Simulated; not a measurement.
# Bi2P2O8, RPBE: a self-consistent calculation at fixed positions

Program: an electronic-structure code (development build), plane waves with its own PAW datasets. The cell is disordered. It was generated, and needn't be a real material.

## Input

Lengths are in Å, energies in eV and positions fractional. Keys for the starting density, mixing and convergence are left out.

```yaml
crystal:
  lattice:
    - [5.590902, 0.911999, 0.256662]
    - [0.031153, 5.23788, 0.253117]
    - [0.257081, -0.287048, 5.088037]
  atoms:
    - { symbol: Bi, position: [0.044311, 0.471417, 0.964966] }
    - { symbol: Bi, position: [0.235467, 0.722617, 0.464036] }
    - { symbol: P, position: [0.766678, 0.27088, 0.612251] }
    - { symbol: P, position: [0.630048, 0.470061, 0.210763] }
    - { symbol: O, position: [0.435437, 0.238353, 0.850839] }
    - { symbol: O, position: [0.538441, 0.896992, 0.716054] }
    - { symbol: O, position: [0.436489, 0.609287, 0.88013] }
    - { symbol: O, position: [0.005546, 0.940825, 0.114956] }
    - { symbol: O, position: [0.355892, 0.225075, 0.303749] }
    - { symbol: O, position: [0.344435, 0.951175, 0.050163] }
    - { symbol: O, position: [0.869341, 0.870205, 0.732827] }
    - { symbol: O, position: [0.704445, 0.08599, 0.01361] }
kpoints:
  mp_grid: { grid: [3, 4, 4], shift: [0.5, 0.0, 0.5] }
magnetization:
  spin_polarized: false
scf:
  occupations: { method: fermi_dirac }
  lower_state_search: "off"
hamiltonian:
  pseudopotentials: { kind: paw }
  xc: rpbe
basis:
  ecutwfc: 420
```

## Result

- Free energy: -30863.7474 eV per cell, -2571.9789 eV per atom (its zero depends on the PAW datasets)
- Energy extrapolated to zero smearing: -30863.6188 eV per cell
- Valence electrons: 88
- k-points at the start of the run: 24
- Spin: not polarised

Electrons near each atom are the smooth valence density's integral over a sphere (radii in Å: Bi 1.40, P 1.39, O 0.95). The spheres may overlap, only waves up to 11 Å⁻¹ are summed, and the values aren't ionic charges.

| Atom | Electrons |
|---|---|
| Bi 1 | 12.75 |
| Bi 2 | 12.69 |
| P 3 | 4.18 |
| P 4 | 4.51 |
| O 5 | 5.43 |
| O 6 | 5.36 |
| O 7 | 5.47 |
| O 8 | 5.41 |
| O 9 | 5.40 |
| O 10 | 5.33 |
| O 11 | 5.45 |
| O 12 | 5.38 |

Long-wave Fourier components of the smooth valence density, as its integral over the cell times exp(-iG·r), in electrons:

| h k l | d, Å | Re | Im |
|---|---|---|---|
| 1 0 0 | 5.567 | -3.59 | -11.8 |
| 0 1 0 | 5.168 | 2.60 | 6.00 |
| 0 0 1 | 5.082 | 16.2 | 6.49 |
| 1 1 0 | 4.156 | 2.33 | 11.7 |
| 1 0 1 | 3.930 | -4.70 | 0.61 |
| 0 1 -1 | 3.665 | 4.28 | -8.31 |
| 1 0 -1 | 3.599 | 10.6 | 7.72 |
| 0 1 1 | 3.583 | -4.02 | -8.98 |
| 1 -1 0 | 3.502 | -12.1 | 1.09 |
| 1 1 1 | 3.295 | -13.5 | -5.25 |
| 1 1 -1 | 3.145 | -6.01 | 6.30 |
| 1 -1 1 | 2.985 | -8.95 | 0.67 |
| 1 -1 -1 | 2.793 | 8.60 | 3.49 |
| 2 0 0 | 2.784 | 4.84 | 7.34 |

This state isn't known to be the ground state.
